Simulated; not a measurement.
# Cm2Cl6, PBE: a self-consistent calculation at fixed positions

Program: an electronic-structure code (development build), plane waves with its own PAW datasets. The cell is strained, with displaced atoms. It was generated, and needn't be a real material.

## Input

Lengths are in Å, energies in eV and positions fractional. Keys for the starting density, mixing and convergence are left out.

```yaml
crystal:
  lattice:
    - [3.676449, 6.580821, -0.034536]
    - [-3.64312, 6.561579, 0.125219]
    - [-0.090663, 0.029713, 4.232181]
  atoms:
    - { symbol: Cm, position: [0.326797, 0.337753, 0.24681] }
    - { symbol: Cm, position: [0.654153, 0.672454, 0.734959] }
    - { symbol: Cl, position: [0.390386, 0.907515, 0.241973] }
    - { symbol: Cl, position: [0.086467, 0.297429, 0.726308] }
    - { symbol: Cl, position: [0.699844, 0.393494, 0.243398] }
    - { symbol: Cl, position: [0.608347, 0.092544, 0.765881] }
    - { symbol: Cl, position: [0.904032, 0.702568, 0.244126] }
    - { symbol: Cl, position: [0.296193, 0.611533, 0.740344] }
kpoints:
  mp_grid: { grid: [3, 3, 4], shift: [0.5, 0.0, 0.5] }
magnetization:
  spin_polarized: false
scf:
  occupations: { method: fermi_dirac }
  lower_state_search: "off"
hamiltonian:
  pseudopotentials: { kind: paw }
  xc: pbe
basis:
  ecutwfc: 420
```

## Result

- Free energy: -38871.8369 eV per cell, -4858.9796 eV per atom (its zero depends on the PAW datasets)
- Energy extrapolated to zero smearing: -38871.0388 eV per cell
- Valence electrons: 78
- k-points at the start of the run: 18
- Spin: not polarised

Electrons near each atom are the smooth valence density's integral over a sphere (radii in Å: Cm 1.40, Cl 1.28). The spheres may overlap, only waves up to 11 Å⁻¹ are summed, and the values aren't ionic charges.

| Atom | Electrons |
|---|---|
| Cm 1 | 15.27 |
| Cm 2 | 15.29 |
| Cl 3 | 6.24 |
| Cl 4 | 6.21 |
| Cl 5 | 6.22 |
| Cl 6 | 6.22 |
| Cl 7 | 6.22 |
| Cl 8 | 6.22 |

Long-wave Fourier components of the smooth valence density, as its integral over the cell times exp(-iG·r), in electrons:

| h k l | d, Å | Re | Im |
|---|---|---|---|
| 1 1 0 | 6.571 | -17.6 | -0.73 |
| 1 0 0 | 6.406 | -18.3 | -0.69 |
| 0 1 0 | 6.376 | -17.7 | 0.62 |
| 0 0 1 | 4.229 | -0.85 | -0.12 |
| 2 1 0 | 3.767 | 13.4 | 1.51 |
| 1 2 0 | 3.749 | 13.2 | -0.01 |
| 1 -1 0 | 3.657 | 13.1 | 2.04 |
| 0 1 1 | 3.599 | -10.7 | -0.01 |
| 1 0 -1 | 3.581 | 11.1 | 0.85 |
| 1 1 1 | 3.579 | 12.4 | 2.37 |
| 1 1 -1 | 3.533 | -11.4 | 0.86 |
| 1 0 1 | 3.480 | -11.7 | -1.00 |
| 0 1 -1 | 3.454 | 12.6 | -1.46 |
| 2 2 0 | 3.285 | -12.8 | -0.60 |

This state isn't known to be the ground state.
